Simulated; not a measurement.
# SbCl, r2SCAN: a self-consistent calculation at fixed positions

Program: an electronic-structure code (development build), plane waves with its own PAW datasets. The system is an isolated atom, molecule or cluster in a periodic box.

## Input

Lengths are in Å, energies in eV and positions fractional. Keys for the starting density, mixing and convergence are left out.

```yaml
crystal:
  lattice:
    - [9.841827, 0.0, 0.0]
    - [0.0, 9.841827, 0.0]
    - [0.0, 0.0, 9.841827]
  atoms:
    - { symbol: Sb, position: [0.5, 0.5, 0.373544336], spin: 0.0 }
    - { symbol: Cl, position: [0.5, 0.5, 0.626455664], spin: 0.75 }
kpoints:
  mp_grid: { grid: [1, 1, 1], shift: [0.0, 0.0, 0.0] }
magnetization:
  spin_polarized: true
scf:
  occupations: { method: fermi_dirac }
  lower_state_search: "off"
hamiltonian:
  pseudopotentials: { kind: paw }
  xc: r2scan
basis:
  ecutwfc: 500
total_charge: 1
```

## Result

- Free energy: -7575.6890 eV per cell, -3787.8445 eV per atom (its zero depends on the PAW datasets)
- Valence electrons: 21
- Spin: collinear
- Total spin moment of the cell: about 1.0 μB

Electrons near each atom are the smooth valence density's integral over a sphere (radii in Å: Sb 1.40, Cl 1.28). The spheres may overlap, only waves up to 11 Å⁻¹ are summed, and the values aren't ionic charges. The spin moments are the program's own, from other spheres that don't overlap.

| Atom | Electrons | Spin moment, μB |
|---|---|---|
| Sb 1 | 12.59 | 0.32 |
| Cl 2 | 6.01 | -0.04 |

Long-wave Fourier components of the smooth valence density, as its integral over the cell times exp(-iG·r), in electrons:

| h k l | d, Å | Re | Im |
|---|---|---|---|
| 0 0 1 | 9.842 | -14.0 | -4.82 |
| 0 1 0 | 9.842 | -19.8 | 0.00 |
| 1 0 0 | 9.842 | -19.8 | 0.00 |
| 0 1 1 | 6.959 | 13.3 | 4.69 |
| 0 1 -1 | 6.959 | 13.3 | -4.69 |
| 1 0 1 | 6.959 | 13.3 | 4.69 |
| 1 0 -1 | 6.959 | 13.3 | -4.69 |
| 1 1 0 | 6.959 | 18.8 | 0.00 |
| 1 -1 0 | 6.959 | 18.8 | 0.00 |
| 1 1 1 | 5.682 | -12.6 | -4.57 |
| 1 1 -1 | 5.682 | -12.6 | 4.57 |
| 1 -1 1 | 5.682 | -12.6 | -4.57 |
| 1 -1 -1 | 5.682 | -12.6 | 4.57 |
| 0 0 2 | 4.921 | -0.12 | 6.07 |

This state isn't known to be the ground state.
